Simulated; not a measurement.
# W2C2, r2SCAN: a self-consistent calculation at fixed positions

Program: an electronic-structure code (development build), plane waves with its own PAW datasets. The cell is strained, with displaced atoms. It was generated, and needn't be a real material.

## Input

Lengths are in Å, energies in eV and positions fractional. Keys for the starting density, mixing and convergence are left out.

```yaml
crystal:
  lattice:
    - [1.378226, 2.419219, -0.003711]
    - [-1.440587, 2.451039, 2.771803]
    - [1.483736, -2.48432, 2.823406]
  atoms:
    - { symbol: W, position: [0.999297, 0.000622, 0.991178] }
    - { symbol: W, position: [0.995875, 0.490927, 0.498982] }
    - { symbol: C, position: [0.665552, 0.091071, 0.410201] }
    - { symbol: C, position: [0.663803, 0.593447, 0.940219] }
kpoints:
  mp_grid: { grid: [7, 5, 5], shift: [0.0, 0.0, 0.5] }
magnetization:
  spin_polarized: false
scf:
  occupations: { method: gaussian, width: 0.1396 }
  lower_state_search: "off"
hamiltonian:
  pseudopotentials: { kind: paw }
  xc: r2scan
basis:
  ecutwfc: 500
```

## Result

- Free energy: -21298.0891 eV per cell, -5324.5223 eV per atom (its zero depends on the PAW datasets)
- Energy extrapolated to zero smearing: -21298.0857 eV per cell
- Valence electrons: 36
- k-points at the start of the run: 88
- Spin: not polarised

Electrons near each atom are the smooth valence density's integral over a sphere (radii in Å: W 1.40, C 1.06). The spheres may overlap, only waves up to 11 Å⁻¹ are summed, and the values aren't ionic charges.

| Atom | Electrons |
|---|---|
| W 1 | 13.32 |
| W 2 | 13.27 |
| C 3 | 4.27 |
| C 4 | 4.28 |

Long-wave Fourier components of the smooth valence density, as its integral over the cell times exp(-iG·r), in electrons:

| h k l | d, Å | Re | Im |
|---|---|---|---|
| 0 0 1 | 3.757 | 0.24 | -0.04 |
| 0 1 0 | 3.686 | 0.04 | -0.51 |
| 0 1 1 | 2.797 | 9.12 | 1.32 |
| 1 0 -1 | 2.495 | -0.40 | -0.43 |
| 0 1 -1 | 2.492 | 9.61 | 3.20 |
| 1 1 0 | 2.490 | 0.01 | -0.48 |
| 1 1 -1 | 2.442 | 9.32 | -3.03 |
| 1 0 0 | 2.419 | 9.12 | 3.23 |
| 0 0 2 | 1.879 | 8.05 | 2.16 |
| 1 0 -2 | 1.850 | 7.29 | 1.60 |
| 0 2 0 | 1.843 | 7.23 | -1.56 |
| 1 1 1 | 1.836 | 7.20 | -1.40 |
| 1 2 0 | 1.829 | 7.49 | 2.06 |
| 1 -1 -1 | 1.823 | 7.48 | -1.84 |

This state isn't known to be the ground state.
